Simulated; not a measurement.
# H3SrK, a composed functional: a self-consistent calculation at fixed positions

Program: an electronic-structure code (development build), plane waves with its own PAW datasets. The cell is a known structure type with other elements put in, then strained and with its atoms displaced. It was generated, and needn't be a real material.

## Input

Lengths are in Å, energies in eV and positions fractional. Keys for the starting density, mixing and convergence are left out.

```yaml
crystal:
  lattice:
    - [4.370563, 0.003103, 0.006301]
    - [0.003103, 4.371981, 0.006983]
    - [0.006301, 0.006983, 4.332562]
  atoms:
    - { symbol: H, position: [0.047926, 0.4794, 0.486743] }
    - { symbol: H, position: [0.517712, 0.042543, 0.500655] }
    - { symbol: H, position: [0.499944, 0.487606, 0.961232] }
    - { symbol: Sr, position: [0.506397, 0.55281, 0.488298] }
    - { symbol: K, position: [0.906852, 0.057362, 0.035071] }
kpoints:
  mp_grid: { grid: [4, 4, 4], shift: [0.5, 0.5, 0.0] }
magnetization:
  spin_polarized: false
scf:
  occupations: { method: cold, width: 0.2698 }
  lower_state_search: "off"
hamiltonian:
  pseudopotentials: { kind: paw }
  xc:
    exchange: { pbe: { weight: 1.0, kappa: 0.675, mu: 0.2384 } }
    correlation: pbesol
basis:
  ecutwfc: 420
```

## Result

- Free energy: -5152.4338 eV per cell, -1030.4868 eV per atom (its zero depends on the PAW datasets)
- Energy extrapolated to zero smearing: -5152.4338 eV per cell
- Valence electrons: 22
- k-points at the start of the run: 32
- Spin: not polarised

Electrons near each atom are the smooth valence density's integral over a sphere (radii in Å: H 0.66, Sr 1.40, K 1.40). The spheres may overlap, only waves up to 11 Å⁻¹ are summed, and the values aren't ionic charges.

| Atom | Electrons |
|---|---|
| H 1 | 0.69 |
| H 2 | 0.69 |
| H 3 | 0.69 |
| Sr 4 | 8.24 |
| K 5 | 7.85 |

Long-wave Fourier components of the smooth valence density, as its integral over the cell times exp(-iG·r), in electrons:

| h k l | d, Å | Re | Im |
|---|---|---|---|
| 0 1 0 | 4.372 | -1.19 | -0.70 |
| 1 0 0 | 4.370 | -2.22 | 3.73 |
| 0 0 1 | 4.332 | -1.26 | -1.75 |
| 1 1 0 | 3.093 | 8.74 | -0.10 |
| 1 -1 0 | 3.089 | 6.89 | 5.76 |
| 0 1 1 | 3.082 | 8.16 | -3.92 |
| 1 0 1 | 3.081 | 8.82 | 1.87 |
| 0 1 -1 | 3.072 | 8.67 | -2.24 |
| 1 0 -1 | 3.072 | 7.56 | 3.57 |
| 1 1 1 | 2.523 | 2.76 | 1.03 |
| 1 -1 -1 | 2.515 | 0.09 | 2.61 |
| 1 -1 1 | 2.515 | 1.82 | 1.43 |
| 1 1 -1 | 2.512 | 2.55 | 2.88 |
| 0 2 0 | 2.186 | 6.59 | -4.20 |

This state isn't known to be the ground state.
